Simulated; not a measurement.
# Ba2I2F2, r2SCAN: a self-consistent calculation at fixed positions

Program: an electronic-structure code (development build), plane waves with its own PAW datasets. The cell is a crystal's, with a point defect. It was generated, and needn't be a real material.

## Input

Lengths are in Å, energies in eV and positions fractional. Keys for the starting density, mixing and convergence are left out.

```yaml
crystal:
  lattice:
    - [4.675799, -0.029037, -0.007051]
    - [-0.029037, 4.65584, 0.089689]
    - [-0.012062, 0.153439, 7.811658]
  atoms:
    - { symbol: Ba, position: [0.243533, 0.244388, 0.162689] }
    - { symbol: I, position: [0.754715, 0.750476, 0.828363] }
    - { symbol: I, position: [0.259813, 0.242647, 0.653506] }
    - { symbol: Ba, position: [0.734749, 0.763397, 0.351705] }
    - { symbol: F, position: [0.759377, 0.263539, 0.005381] }
    - { symbol: F, position: [0.244992, 0.760111, 0.998064] }
kpoints:
  mp_grid: { grid: [4, 4, 3], shift: [0.5, 0.0, 0.5] }
magnetization:
  spin_polarized: false
scf:
  occupations: { method: fermi_dirac }
  lower_state_search: "off"
hamiltonian:
  pseudopotentials: { kind: paw }
  xc: r2scan
basis:
  ecutwfc: 500
```

## Result

- Free energy: -28608.1824 eV per cell, -4768.0304 eV per atom (its zero depends on the PAW datasets)
- Energy extrapolated to zero smearing: -28608.1176 eV per cell
- Valence electrons: 68
- k-points at the start of the run: 24
- Spin: not polarised

Electrons near each atom are the smooth valence density's integral over a sphere (radii in Å: Ba 1.40, I 1.40, F 0.96). The spheres may overlap, only waves up to 11 Å⁻¹ are summed, and the values aren't ionic charges.

| Atom | Electrons |
|---|---|
| Ba 1 | 7.37 |
| I 2 | 15.04 |
| I 3 | 14.98 |
| Ba 4 | 7.35 |
| F 5 | 6.69 |
| F 6 | 6.68 |

Long-wave Fourier components of the smooth valence density, as the integral over the cell of the density times exp(-iG·r), in electrons:

| h k l | d, Å | Re | Im |
|---|---|---|---|
| 0 0 1 | 7.807 | 11.5 | 13.1 |
| 1 0 0 | 4.676 | -0.18 | -0.03 |
| 0 1 0 | 4.653 | 1.25 | 0.01 |
| 0 1 1 | 4.067 | -2.05 | 7.33 |
| 1 0 -1 | 4.016 | 2.49 | 7.39 |
| 1 0 1 | 4.006 | 0.66 | 7.20 |
| 0 1 -1 | 3.930 | 0.86 | 7.30 |
| 0 0 2 | 3.904 | -2.34 | -1.32 |
| 1 -1 0 | 3.319 | 18.2 | -1.41 |
| 1 1 0 | 3.278 | -18.0 | -0.82 |
| 1 -1 -1 | 3.087 | -14.1 | -12.4 |
| 1 1 1 | 3.050 | 11.6 | -12.8 |
| 0 1 2 | 3.050 | -25.5 | -1.74 |
| 1 -1 1 | 3.022 | -10.6 | 11.2 |

This state isn't known to be the ground state.
